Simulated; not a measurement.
# V2Cl2O2, PBE: a self-consistent calculation at fixed positions

Program: an electronic-structure code (development build), plane waves with its own PAW datasets. The cell is strained, with displaced atoms. It was generated, and needn't be a real material.

## Input

Lengths are in Å, energies in eV and positions fractional. Keys for the starting density, mixing and convergence are left out.

```yaml
crystal:
  lattice:
    - [3.695793, 0.051267, -0.023185]
    - [0.044757, 3.411228, -0.082532]
    - [-0.048516, -0.197826, 7.900075]
  atoms:
    - { symbol: V, position: [0.934851, 0.52443, 0.100036] }
    - { symbol: V, position: [0.490754, 0.057066, 0.899147] }
    - { symbol: Cl, position: [0.992376, 0.96907, 0.352555] }
    - { symbol: Cl, position: [0.500453, 0.496308, 0.6871] }
    - { symbol: O, position: [0.989438, 0.014659, 0.953858] }
    - { symbol: O, position: [0.480149, 0.483027, 0.029016] }
kpoints:
  mp_grid: { grid: [5, 5, 3], shift: [0.5, 0.5, 0.0] }
magnetization:
  spin_polarized: false
scf:
  occupations: { method: fermi_dirac }
  lower_state_search: "off"
hamiltonian:
  pseudopotentials: { kind: paw }
  xc: pbe
basis:
  ecutwfc: 420
```

## Result

- Free energy: -9122.2574 eV per cell, -1520.3762 eV per atom (its zero depends on the PAW datasets)
- Energy extrapolated to zero smearing: -9122.1145 eV per cell
- Valence electrons: 52
- k-points at the start of the run: 38
- Spin: not polarised

Electrons near each atom are the smooth valence density's integral over a sphere (radii in Å: V 1.40, Cl 1.28, O 0.95). The spheres may overlap, only waves up to 11 Å⁻¹ are summed, and the values aren't ionic charges.

| Atom | Electrons |
|---|---|
| V 1 | 12.77 |
| V 2 | 13.37 |
| Cl 3 | 6.16 |
| Cl 4 | 6.25 |
| O 5 | 5.79 |
| O 6 | 5.90 |

Long-wave Fourier components of the smooth valence density, as its integral over the cell times exp(-iG·r), in electrons:

| h k l | d, Å | Re | Im |
|---|---|---|---|
| 0 0 1 | 7.893 | 24.1 | 1.42 |
| 0 0 2 | 3.946 | 10.2 | 2.27 |
| 1 0 0 | 3.695 | -0.72 | 3.16 |
| 0 1 0 | 3.407 | -0.54 | -2.03 |
| 1 0 -1 | 3.361 | -3.84 | 16.9 |
| 1 0 1 | 3.332 | 0.83 | -12.6 |
| 0 1 -1 | 3.185 | -4.57 | -8.04 |
| 0 1 1 | 3.074 | 1.98 | 2.77 |
| 1 0 -2 | 2.713 | -2.10 | 5.95 |
| 1 0 2 | 2.682 | 3.60 | -4.90 |
| 0 1 -2 | 2.644 | -2.48 | -23.4 |
| 0 0 3 | 2.631 | 6.71 | -1.16 |
| 1 1 0 | 2.538 | -1.06 | 1.87 |
| 0 1 2 | 2.519 | 3.52 | 19.8 |

This state isn't known to be the ground state.
